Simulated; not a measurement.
# SrFeO3, r2SCAN: a self-consistent calculation at fixed positions

Program: an electronic-structure code (development build), plane waves with its own PAW datasets. The cell is a known structure type with other elements put in, then strained and with its atoms displaced. It was generated, and needn't be a real material.

## Input

Lengths are in Å, energies in eV and positions fractional. Keys for the starting density, mixing and convergence are left out.

```yaml
crystal:
  lattice:
    - [3.842504, 0.022559, -0.085943]
    - [0.022559, 3.876508, -0.028126]
    - [-0.085943, -0.028126, 3.850708]
  atoms:
    - { symbol: Sr, position: [0.990162, 0.001288, 0.000694] }
    - { symbol: Fe, position: [0.494487, 0.507442, 0.509414] }
    - { symbol: O, position: [0.454629, 0.530226, 0.003737] }
    - { symbol: O, position: [0.026765, 0.481298, 0.493463] }
    - { symbol: O, position: [0.509597, 0.013226, 0.481019] }
kpoints:
  mp_grid: { grid: [5, 5, 5], shift: [0.0, 0.0, 0.0] }
magnetization:
  spin_polarized: false
scf:
  occupations: { method: fermi_dirac }
  lower_state_search: "off"
hamiltonian:
  pseudopotentials: { kind: paw }
  xc: r2scan
basis:
  ecutwfc: 500
```

## Result

- Free energy: -9748.3825 eV per cell, -1949.6765 eV per atom (its zero depends on the PAW datasets)
- Energy extrapolated to zero smearing: -9748.2572 eV per cell
- Valence electrons: 44
- k-points at the start of the run: 63
- Spin: not polarised

Electrons near each atom are the smooth valence density's integral over a sphere (radii in Å: Sr 1.40, Fe 1.40, O 0.95). The spheres may overlap, only waves up to 11 Å⁻¹ are summed, and the values aren't ionic charges.

| Atom | Electrons |
|---|---|
| Sr 1 | 8.06 |
| Fe 2 | 16.71 |
| O 3 | 5.69 |
| O 4 | 5.69 |
| O 5 | 5.68 |

Long-wave Fourier components of the smooth valence density, as the integral over the cell of the density times exp(-iG·r), in electrons:

| h k l | d, Å | Re | Im |
|---|---|---|---|
| 0 1 0 | 3.876 | -11.6 | 0.48 |
| 0 0 1 | 3.848 | -11.6 | -0.22 |
| 1 0 0 | 3.839 | -11.6 | -2.05 |
| 1 0 -1 | 2.780 | 10.8 | 0.12 |
| 0 1 -1 | 2.750 | 10.7 | 2.02 |
| 1 1 0 | 2.743 | 10.6 | 1.33 |
| 1 -1 0 | 2.713 | 10.1 | 4.17 |
| 0 1 1 | 2.712 | 10.4 | 0.23 |
| 1 0 1 | 2.659 | 10.4 | -0.34 |
| 1 1 -1 | 2.279 | 4.23 | -1.13 |
| 1 -1 -1 | 2.240 | 3.66 | -0.89 |
| 1 -1 1 | 2.195 | 3.50 | 1.14 |
| 1 1 1 | 2.191 | 3.98 | 0.91 |
| 0 2 0 | 1.938 | 18.5 | -1.67 |

This state isn't known to be the ground state. Spin polarisation was switched off, and a magnetic state may lie much lower.
